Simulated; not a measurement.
# Sb2Cu3K3, r2SCAN: a self-consistent calculation at fixed positions

Program: an electronic-structure code (development build), plane waves with its own PAW datasets. The cell is a known structure type with other elements put in, then strained and with its atoms displaced. It was generated, and needn't be a real material.

## Input

Lengths are in Å, energies in eV and positions fractional. Keys for the starting density, mixing and convergence are left out.

```yaml
crystal:
  lattice:
    - [2.961393, 5.172626, 0.059533]
    - [-3.009086, 5.200161, 0.057074]
    - [0.018753, -3.379405, 7.004667]
  atoms:
    - { symbol: Sb, position: [0.754222, 0.746913, 0.254595] }
    - { symbol: Sb, position: [0.221227, 0.24798, 0.769385] }
    - { symbol: Cu, position: [0.522391, 0.483827, 0.993225] }
    - { symbol: Cu, position: [0.988926, 0.503268, 0.982134] }
    - { symbol: Cu, position: [0.510406, 0.989501, 0.995317] }
    - { symbol: K, position: [0.472579, 0.4973, 0.491427] }
    - { symbol: K, position: [0.074381, 0.105947, 0.282507] }
    - { symbol: K, position: [0.877877, 0.907844, 0.712381] }
kpoints:
  mp_grid: { grid: [4, 4, 3], shift: [0.0, 0.5, 0.5] }
magnetization:
  spin_polarized: false
scf:
  occupations: { method: fermi_dirac }
  lower_state_search: "off"
hamiltonian:
  pseudopotentials: { kind: paw }
  xc: r2scan
basis:
  ecutwfc: 500
```

## Result

- Free energy: -37520.9013 eV per cell, -4690.1127 eV per atom (its zero depends on the PAW datasets)
- Energy extrapolated to zero smearing: -37520.9010 eV per cell
- Valence electrons: 114
- k-points at the start of the run: 24
- Spin: not polarised

Electrons near each atom are the smooth valence density's integral over a sphere (radii in Å: Sb 1.40, Cu 1.40, K 1.40). The spheres may overlap, only waves up to 11 Å⁻¹ are summed, and the values aren't ionic charges.

| Atom | Electrons |
|---|---|
| Sb 1 | 13.36 |
| Sb 2 | 13.52 |
| Cu 3 | 18.39 |
| Cu 4 | 18.76 |
| Cu 5 | 18.56 |
| K 6 | 7.81 |
| K 7 | 7.87 |
| K 8 | 7.86 |

Long-wave Fourier components of the smooth valence density, as its integral over the cell times exp(-iG·r), in electrons:

| h k l | d, Å | Re | Im |
|---|---|---|---|
| 0 0 1 | 7.042 | 44.0 | 2.73 |
| 0 1 0 | 5.057 | -12.8 | -0.87 |
| 1 0 0 | 5.021 | -10.0 | 5.40 |
| 1 1 -1 | 5.010 | -15.7 | -0.29 |
| 1 1 0 | 4.696 | -29.6 | -1.97 |
| 0 1 -1 | 4.643 | -28.4 | -0.88 |
| 1 0 -1 | 4.610 | -27.9 | 1.88 |
| 0 1 1 | 3.723 | 2.25 | -2.83 |
| 1 0 1 | 3.711 | 1.93 | 4.91 |
| 1 1 -2 | 3.659 | 1.79 | 6.53 |
| 0 0 2 | 3.521 | 21.5 | 9.05 |
| 1 1 1 | 3.312 | -29.9 | -5.50 |
| 0 1 -2 | 3.261 | -32.2 | 4.52 |
| 1 0 -2 | 3.248 | -34.2 | 0.44 |

This state isn't known to be the ground state.
